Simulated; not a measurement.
# Ge2BaRe2, PBE: a self-consistent calculation at fixed positions

Program: an electronic-structure code (development build), plane waves with its own PAW datasets. The cell is disordered. It was generated, and needn't be a real material.

## Input

Lengths are in Å, energies in eV and positions fractional. Keys for the starting density, mixing and convergence are left out.

```yaml
crystal:
  lattice:
    - [5.66869, 0.694614, -0.459315]
    - [0.679281, 4.868451, -0.054898]
    - [-0.179658, 0.257541, 4.483631]
  atoms:
    - { symbol: Ge, position: [0.286246, 0.680386, 0.475101] }
    - { symbol: Ge, position: [0.464929, 0.541699, 0.00568] }
    - { symbol: Ba, position: [0.842115, 0.466742, 0.561674] }
    - { symbol: Re, position: [0.236087, 0.147253, 0.124917] }
    - { symbol: Re, position: [0.767696, 0.997139, 0.048836] }
kpoints:
  mp_grid: { grid: [4, 4, 4], shift: [0.5, 0.0, 0.0] }
magnetization:
  spin_polarized: false
scf:
  occupations: { method: fermi_dirac }
  lower_state_search: "off"
hamiltonian:
  pseudopotentials: { kind: paw }
  xc: pbe
basis:
  ecutwfc: 420
```

## Result

- Free energy: -36268.7527 eV per cell, -7253.7505 eV per atom (its zero depends on the PAW datasets)
- Energy extrapolated to zero smearing: -36268.6271 eV per cell
- Valence electrons: 68
- k-points at the start of the run: 32
- Spin: not polarised

Electrons near each atom are the smooth valence density's integral over a sphere (radii in Å: Ge 1.40, Ba 1.40, Re 1.40). The spheres may overlap, only waves up to 11 Å⁻¹ are summed, and the values aren't ionic charges.

| Atom | Electrons |
|---|---|
| Ge 1 | 12.94 |
| Ge 2 | 13.07 |
| Ba 3 | 7.55 |
| Re 4 | 13.30 |
| Re 5 | 13.23 |

Long-wave Fourier components of the smooth valence density, as its integral over the cell times exp(-iG·r), in electrons:

| h k l | d, Å | Re | Im |
|---|---|---|---|
| 1 0 0 | 5.491 | -8.45 | -8.77 |
| 0 1 0 | 4.738 | -3.85 | 3.28 |
| 0 0 1 | 4.455 | 13.2 | -11.3 |
| 1 1 0 | 4.173 | 13.3 | 0.22 |
| 1 0 -1 | 3.697 | -1.60 | 5.95 |
| 0 1 1 | 3.369 | 7.50 | -18.0 |
| 1 0 1 | 3.262 | -14.5 | 7.27 |
| 1 -1 0 | 3.194 | 6.77 | 12.1 |
| 0 1 -1 | 3.135 | 12.7 | -3.71 |
| 1 1 -1 | 3.098 | -2.19 | 2.81 |
| 1 1 1 | 2.996 | -1.88 | 6.17 |
| 1 -1 -1 | 2.761 | 21.2 | 9.40 |
| 2 0 0 | 2.745 | -15.6 | 10.9 |
| 2 1 0 | 2.705 | -19.8 | -6.46 |

This state isn't known to be the ground state.
